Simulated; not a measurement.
# F3MoCo2O6BaPr, r2SCAN: a self-consistent calculation at fixed positions

Program: an electronic-structure code (development build), plane waves with its own PAW datasets. The cell is a stack of two films. It was generated, and needn't be a real material.

## Input

Lengths are in Å, energies in eV and positions fractional. Keys for the starting density, mixing and convergence are left out.

```yaml
crystal:
  lattice:
    - [3.885217, 0.016777, 0.011899]
    - [0.016777, 3.911314, -0.017355]
    - [0.036003, -0.052513, 12.02199]
  atoms:
    - { symbol: F, position: [0.03, 0.495617, 0.246873] }
    - { symbol: F, position: [0.525111, 0.01064, 0.249959] }
    - { symbol: F, position: [0.507972, 0.477155, 0.088204] }
    - { symbol: Mo, position: [0.564935, 0.487798, 0.2446] }
    - { symbol: Co, position: [0.111375, 0.144282, 0.419629] }
    - { symbol: Co, position: [0.14899, 0.170442, 0.747253] }
    - { symbol: O, position: [0.159018, 0.662374, 0.404901] }
    - { symbol: O, position: [0.617533, 0.143271, 0.387593] }
    - { symbol: O, position: [0.162397, 0.64076, 0.774716] }
    - { symbol: O, position: [0.610666, 0.15103, 0.766465] }
    - { symbol: Ba, position: [0.65462, 0.63299, 0.908345] }
    - { symbol: Pr, position: [0.632709, 0.581538, 0.58418] }
    - { symbol: O, position: [0.119173, 0.141523, 0.903566] }
    - { symbol: O, position: [0.129663, 0.1421, 0.582965] }
kpoints:
  mp_grid: { grid: [5, 5, 2], shift: [0.0, 0.5, 0.5] }
magnetization:
  spin_polarized: false
scf:
  occupations: { method: fermi_dirac, width: 0.021 }
  lower_state_search: standard
hamiltonian:
  pseudopotentials: { kind: paw }
  xc: r2scan
basis:
  ecutwfc: 500
```

## Result

- Free energy: -33981.5773 eV per cell, -2427.2555 eV per atom (its zero depends on the PAW datasets)
- Energy extrapolated to zero smearing: -33981.5566 eV per cell
- Valence electrons: 128
- k-points at the start of the run: 25
- Spin: not polarised

Electrons near each atom are the smooth valence density's integral over a sphere (radii in Å: F 0.96, Mo 1.40, Co 1.39, O 0.95, Ba 1.40, Pr 1.40). The spheres may overlap, only waves up to 11 Å⁻¹ are summed, and the values aren't ionic charges.

| Atom | Electrons |
|---|---|
| F 1 | 6.89 |
| F 2 | 6.90 |
| F 3 | 6.80 |
| Mo 4 | 13.37 |
| Co 5 | 17.12 |
| Co 6 | 17.62 |
| O 7 | 5.64 |
| O 8 | 5.69 |
| O 9 | 5.67 |
| O 10 | 5.69 |
| Ba 11 | 7.53 |
| Pr 12 | 10.19 |
| O 13 | 5.60 |
| O 14 | 5.67 |

Long-wave Fourier components of the smooth valence density, as its integral over the cell times exp(-iG·r), in electrons:

| h k l | d, Å | Re | Im |
|---|---|---|---|
| 0 0 1 | 12.021 | -19.1 | -0.04 |
| 0 0 2 | 6.011 | -24.1 | 18.0 |
| 0 0 3 | 4.007 | -4.08 | -8.30 |
| 0 1 0 | 3.911 | -3.56 | -25.6 |
| 1 0 0 | 3.885 | 1.25 | -15.7 |
| 0 1 -1 | 3.729 | -16.3 | -3.63 |
| 0 1 1 | 3.710 | -5.14 | 20.9 |
| 1 0 1 | 3.703 | -2.02 | 22.0 |
| 1 0 -1 | 3.690 | -22.1 | -6.08 |
| 0 1 -2 | 3.292 | -4.93 | -7.75 |
| 1 0 2 | 3.272 | 13.5 | 18.1 |
| 0 1 2 | 3.265 | 9.39 | 22.4 |
| 1 0 -2 | 3.254 | -5.14 | -10.9 |
| 0 0 4 | 3.005 | 11.5 | 6.39 |

This state isn't known to be the ground state.
